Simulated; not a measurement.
# Hf2Si2S2, r2SCAN: a self-consistent calculation at fixed positions

Program: an electronic-structure code (development build), plane waves with its own PAW datasets. The cell is a known structure type with other elements put in, at an estimated volume. It was generated, and needn't be a real material.

## Input

Lengths are in Å, energies in eV and positions fractional. Keys for the starting density, mixing and convergence are left out.

```yaml
crystal:
  lattice:
    - [3.489813, 0.0, 0.0]
    - [0.0, 3.489813, 0.0]
    - [0.0, 0.0, 7.99869]
  atoms:
    - { symbol: Hf, position: [0.0, 0.5, 0.259] }
    - { symbol: Hf, position: [0.5, 0.0, 0.741] }
    - { symbol: Si, position: [0.0, 0.0, 0.0] }
    - { symbol: Si, position: [0.5, 0.5, 0.0] }
    - { symbol: S, position: [0.0, 0.5, 0.615] }
    - { symbol: S, position: [0.5, 0.0, 0.385] }
kpoints:
  mp_grid: { grid: [5, 5, 3], shift: [0.5, 0.5, 0.5] }
magnetization:
  spin_polarized: false
scf:
  occupations: { method: fermi_dirac }
  lower_state_search: "off"
hamiltonian:
  pseudopotentials: { kind: paw }
  xc: r2scan
basis:
  ecutwfc: 500
```

## Result

- Free energy: -34563.2745 eV per cell, -5760.5458 eV per atom (its zero depends on the PAW datasets)
- Energy extrapolated to zero smearing: -34563.2527 eV per cell
- Valence electrons: 72
- k-points at the start of the run: 12
- Spin: not polarised

Electrons near each atom are the smooth valence density's integral over a sphere (radii in Å: Hf 1.40, Si 1.40, S 1.32). The spheres may overlap, only waves up to 11 Å⁻¹ are summed, and the values aren't ionic charges.

| Atom | Electrons |
|---|---|
| Hf 1 | 24.08 |
| Hf 2 | 24.08 |
| Si 3 | 3.85 |
| Si 4 | 3.85 |
| S 5 | 5.52 |
| S 6 | 5.52 |

Long-wave Fourier components of the smooth valence density, as its integral over the cell times exp(-iG·r), in electrons:

| h k l | d, Å | Re | Im |
|---|---|---|---|
| 0 0 1 | 7.999 | -3.99 | 0.00 |
| 0 0 2 | 3.999 | -35.4 | 0.00 |
| 0 1 1 | 3.199 | 0.00 | 32.3 |
| 0 1 -1 | 3.199 | 0.00 | -32.3 |
| 1 0 1 | 3.199 | 0.00 | -32.3 |
| 1 0 -1 | 3.199 | 0.00 | 32.3 |
| 0 0 3 | 2.666 | 8.97 | 0.00 |
| 0 1 2 | 2.630 | 0.00 | 0.62 |
| 0 1 -2 | 2.630 | 0.00 | -0.62 |
| 1 0 2 | 2.630 | 0.00 | -0.62 |
| 1 0 -2 | 2.630 | 0.00 | 0.62 |
| 1 1 0 | 2.468 | -32.4 | 0.00 |
| 1 -1 0 | 2.468 | -32.4 | 0.00 |
| 1 1 1 | 2.358 | 4.73 | 0.00 |

This state isn't known to be the ground state.
